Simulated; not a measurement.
# Cu2Mn2V2O8Pt, PBE: a self-consistent calculation at fixed positions

Program: an electronic-structure code (development build), plane waves with its own PAW datasets. The cell is a crystal's, with a point defect. It was generated, and needn't be a real material.

## Input

Lengths are in Å, energies in eV and positions fractional. Keys for the starting density, mixing and convergence are left out.

```yaml
crystal:
  lattice:
    - [2.918525, 4.462505, -0.068233]
    - [3.068044, -4.560752, -0.136554]
    - [0.226833, -0.049726, -6.45863]
  atoms:
    - { symbol: Cu, position: [0.315288, 0.676485, 0.253518] }
    - { symbol: Cu, position: [0.67119, 0.326667, 0.746908] }
    - { symbol: Mn, position: [0.996723, 0.993905, 0.502314] }
    - { symbol: Mn, position: [0.001912, 0.013606, 0.997687] }
    - { symbol: V, position: [0.648252, 0.356613, 0.244251] }
    - { symbol: V, position: [0.351531, 0.645616, 0.746665] }
    - { symbol: O, position: [0.721801, 0.771637, 0.750593] }
    - { symbol: O, position: [0.278827, 0.224202, 0.249402] }
    - { symbol: O, position: [0.775368, 0.727762, 0.254877] }
    - { symbol: O, position: [0.221777, 0.274712, 0.743491] }
    - { symbol: O, position: [0.24061, 0.75471, 0.538731] }
    - { symbol: O, position: [0.750012, 0.238125, 0.032955] }
    - { symbol: O, position: [0.75644, 0.242303, 0.455751] }
    - { symbol: O, position: [0.23745, 0.756313, 0.962991] }
    - { symbol: Pt, position: [0.431969, 0.038963, 0.005005] }
kpoints:
  mp_grid: { grid: [4, 4, 3], shift: [0.5, 0.5, 0.5] }
magnetization:
  spin_polarized: false
scf:
  occupations: { method: fermi_dirac }
  lower_state_search: "off"
hamiltonian:
  pseudopotentials: { kind: paw }
  xc: pbe
basis:
  ecutwfc: 420
```

## Result

- Free energy: -43921.5024 eV per cell, -2928.1002 eV per atom (its zero depends on the PAW datasets)
- Energy extrapolated to zero smearing: -43921.2503 eV per cell
- Valence electrons: 160
- k-points at the start of the run: 24
- Spin: not polarised

Electrons near each atom are the smooth valence density's integral over a sphere (radii in Å: Cu 1.40, Mn 1.40, V 1.40, O 0.95, Pt 1.40). The spheres may overlap, only waves up to 11 Å⁻¹ are summed, and the values aren't ionic charges.

| Atom | Electrons |
|---|---|
| Cu 1 | 18.71 |
| Cu 2 | 18.85 |
| Mn 3 | 14.17 |
| Mn 4 | 14.61 |
| V 5 | 14.50 |
| V 6 | 14.27 |
| O 7 | 5.64 |
| O 8 | 5.68 |
| O 9 | 5.59 |
| O 10 | 5.62 |
| O 11 | 5.75 |
| O 12 | 6.19 |
| O 13 | 5.72 |
| O 14 | 6.40 |
| Pt 15 | 19.84 |

Long-wave Fourier components of the smooth valence density, as its integral over the cell times exp(-iG·r), in electrons:

| h k l | d, Å | Re | Im |
|---|---|---|---|
| 0 0 1 | 6.447 | 15.0 | -0.15 |
| 0 1 0 | 5.056 | 12.5 | -3.91 |
| 1 0 0 | 4.908 | -14.4 | -6.53 |
| 1 -1 0 | 4.510 | -12.6 | -9.42 |
| 0 1 1 | 4.112 | 22.0 | -5.77 |
| 1 0 1 | 4.001 | -20.7 | -5.57 |
| 0 1 -1 | 3.857 | 4.50 | -4.62 |
| 1 0 -1 | 3.816 | -3.00 | -4.83 |
| 1 -1 -1 | 3.719 | -10.8 | -9.53 |
| 1 -1 1 | 3.672 | -8.72 | -5.71 |
| 0 0 2 | 3.223 | -16.6 | -1.19 |
| 1 1 0 | 2.987 | 55.0 | -0.98 |
| 0 1 2 | 2.803 | 51.4 | -3.21 |
| 1 1 1 | 2.784 | -9.60 | -2.57 |

This state isn't known to be the ground state.
